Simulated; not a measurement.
# Dy2P4Cu2, a composed functional: a self-consistent calculation at fixed positions

Program: an electronic-structure code (development build), plane waves with its own PAW datasets. The cell is a known structure type with other elements put in, then strained and with its atoms displaced. It was generated, and needn't be a real material.

## Input

Lengths are in Å, energies in eV and positions fractional. Keys for the starting density, mixing and convergence are left out.

```yaml
crystal:
  lattice:
    - [0.051352, 3.783, -0.091433]
    - [3.654925, 0.051352, -0.048024]
    - [1.974675, 2.148568, -9.687135]
  atoms:
    - { symbol: Dy, position: [0.125265, 0.126251, 0.75786] }
    - { symbol: Dy, position: [0.903801, 0.864097, 0.236572] }
    - { symbol: P, position: [0.27445, 0.314103, 0.337451] }
    - { symbol: P, position: [0.658447, 0.562599, 0.682827] }
    - { symbol: Cu, position: [0.735729, 0.178389, 0.508594] }
    - { symbol: Cu, position: [0.175312, 0.741489, 0.506366] }
    - { symbol: P, position: [0.495837, 0.035117, 0.996048] }
    - { symbol: P, position: [0.93519, 0.502758, 0.987506] }
kpoints:
  mp_grid: { grid: [5, 5, 2], shift: [0.5, 0.5, 0.0] }
magnetization:
  spin_polarized: false
scf:
  occupations: { method: fermi_dirac }
  lower_state_search: standard
hamiltonian:
  pseudopotentials: { kind: paw }
  xc: { exchange: r2scan, correlation: pbe }
basis:
  ecutwfc: 500
```

## Result

- Free energy: -37528.0613 eV per cell, -4691.0077 eV per atom (its zero depends on the PAW datasets)
- Energy extrapolated to zero smearing: -37527.8163 eV per cell
- Valence electrons: 98
- k-points at the start of the run: 26
- Spin: not polarised

Electrons near each atom are the smooth valence density's integral over a sphere (radii in Å: Dy 1.40, P 1.39, Cu 1.40). The spheres may overlap, only waves up to 11 Å⁻¹ are summed, and the values aren't ionic charges.

| Atom | Electrons |
|---|---|
| Dy 1 | 18.08 |
| Dy 2 | 17.92 |
| P 3 | 4.85 |
| P 4 | 4.94 |
| Cu 5 | 18.85 |
| Cu 6 | 18.87 |
| P 7 | 4.50 |
| P 8 | 4.54 |

Long-wave Fourier components of the smooth valence density, as its integral over the cell times exp(-iG·r), in electrons:

| h k l | d, Å | Re | Im |
|---|---|---|---|
| 0 0 1 | 9.607 | -29.5 | 2.53 |
| 0 0 2 | 4.803 | 4.37 | -3.12 |
| 1 0 1 | 3.742 | 10.0 | -2.38 |
| 1 0 0 | 3.675 | 25.6 | 0.11 |
| 0 1 1 | 3.605 | 14.7 | -1.28 |
| 0 1 0 | 3.572 | 21.7 | 0.22 |
| 1 0 2 | 3.325 | -8.09 | 3.61 |
| 0 1 2 | 3.208 | -5.72 | 0.41 |
| 0 0 3 | 3.202 | -27.0 | 3.71 |
| 1 0 -1 | 3.189 | -16.6 | 1.66 |
| 0 1 -1 | 3.140 | -20.2 | -0.58 |
| 1 0 3 | 2.761 | -25.3 | 0.60 |
| 0 1 3 | 2.681 | -26.2 | -2.97 |
| 1 1 1 | 2.662 | -1.77 | -12.8 |

This state isn't known to be the ground state.
